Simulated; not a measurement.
# RhCe2In8, a composed functional +U: a self-consistent calculation at fixed positions

Program: an electronic-structure code (development build), plane waves with its own PAW datasets. The cell is strained, with displaced atoms. It was generated, and needn't be a real material.

## Input

Lengths are in Å, energies in eV and positions fractional. Keys for the starting density, mixing and convergence are left out.

```yaml
crystal:
  lattice:
    - [4.83454, 0.098143, 0.074446]
    - [0.098143, 4.77543, -0.220346]
    - [0.195358, -0.578226, 12.306033]
  atoms:
    - { symbol: Rh, position: [0.952296, 0.955856, 0.994043] }
    - { symbol: Ce, position: [0.993346, 0.975792, 0.285821] }
    - { symbol: Ce, position: [0.025182, 0.053971, 0.683435] }
    - { symbol: In, position: [0.435447, 0.011553, 0.485082] }
    - { symbol: In, position: [0.003074, 0.599269, 0.518357] }
    - { symbol: In, position: [0.544575, 0.996972, 0.152598] }
    - { symbol: In, position: [0.947441, 0.508397, 0.112706] }
    - { symbol: In, position: [0.488577, 0.939409, 0.884619] }
    - { symbol: In, position: [0.95865, 0.488337, 0.887588] }
    - { symbol: In, position: [0.516516, 0.35796, 0.317401] }
    - { symbol: In, position: [0.528265, 0.411971, 0.678067] }
kpoints:
  mp_grid: { grid: [4, 4, 2], shift: [0.0, 0.0, 0.5] }
magnetization:
  spin_polarized: false
scf:
  occupations: { method: methfessel_paxton, width: 0.2296 }
hamiltonian:
  pseudopotentials: { kind: paw }
  xc:
    exchange: { pbe: { weight: 1.0, kappa: 1.152, mu: 0.1056 } }
    correlation: pbe
  hubbard:
    projectors: all-electron-ortho-atomic
    sites: [{ species: In, l: d, u_eff: 8.15 }]
basis:
  ecutwfc: 420
```

## Result

- Free energy: -63239.7805 eV per cell, -5749.0710 eV per atom (its zero depends on the PAW datasets)
- Energy extrapolated to zero smearing: -63239.8181 eV per cell
- Valence electrons: 145
- k-points at the start of the run: 16
- Spin: not polarised

Electrons near each atom are the smooth valence density's integral over a sphere (radii in Å: Rh 1.40, Ce 1.40, In 1.40). The spheres may overlap, only waves up to 11 Å⁻¹ are summed, and the values aren't ionic charges.

| Atom | Electrons |
|---|---|
| Rh 1 | 16.28 |
| Ce 2 | 9.45 |
| Ce 3 | 9.42 |
| In 4 | 11.51 |
| In 5 | 11.48 |
| In 6 | 11.69 |
| In 7 | 11.56 |
| In 8 | 11.42 |
| In 9 | 11.59 |
| In 10 | 11.63 |
| In 11 | 11.51 |

Eigenvalues of the Hubbard occupation matrices (for one spin):

- In 4 4d: 1.00 1.00 1.00 1.00 1.00
- In 5 4d: 1.00 1.00 1.00 1.00 1.00
- In 6 4d: 0.99 1.00 1.00 1.00 1.00
- In 7 4d: 1.00 1.00 1.00 1.00 1.00
- In 8 4d: 1.00 1.00 1.00 1.00 1.00
- In 9 4d: 1.00 1.00 1.00 1.00 1.00
- In 10 4d: 1.00 1.00 1.00 1.00 1.00
- In 11 4d: 1.00 1.00 1.00 1.00 1.00

Long-wave Fourier components of the smooth valence density, as its integral over the cell times exp(-iG·r), in electrons:

| h k l | d, Å | Re | Im |
|---|---|---|---|
| 0 0 1 | 12.261 | 9.51 | -1.91 |
| 0 0 2 | 6.130 | 9.05 | -2.07 |
| 1 0 0 | 4.829 | 9.54 | 9.93 |
| 0 1 0 | 4.757 | 15.0 | -1.93 |
| 0 1 -1 | 4.582 | 11.9 | 13.9 |
| 1 0 1 | 4.547 | 21.1 | 16.4 |
| 1 0 -1 | 4.442 | 14.1 | 9.22 |
| 0 1 1 | 4.301 | 9.22 | 1.61 |
| 0 0 3 | 4.087 | -0.11 | 11.5 |
| 0 1 -2 | 3.942 | 9.33 | 12.6 |
| 1 0 2 | 3.858 | 22.5 | -6.29 |
| 1 0 -2 | 3.732 | 15.2 | 3.66 |
| 0 1 2 | 3.598 | 6.73 | 20.0 |
| 1 1 0 | 3.464 | -12.5 | 9.77 |

This state isn't known to be the ground state.
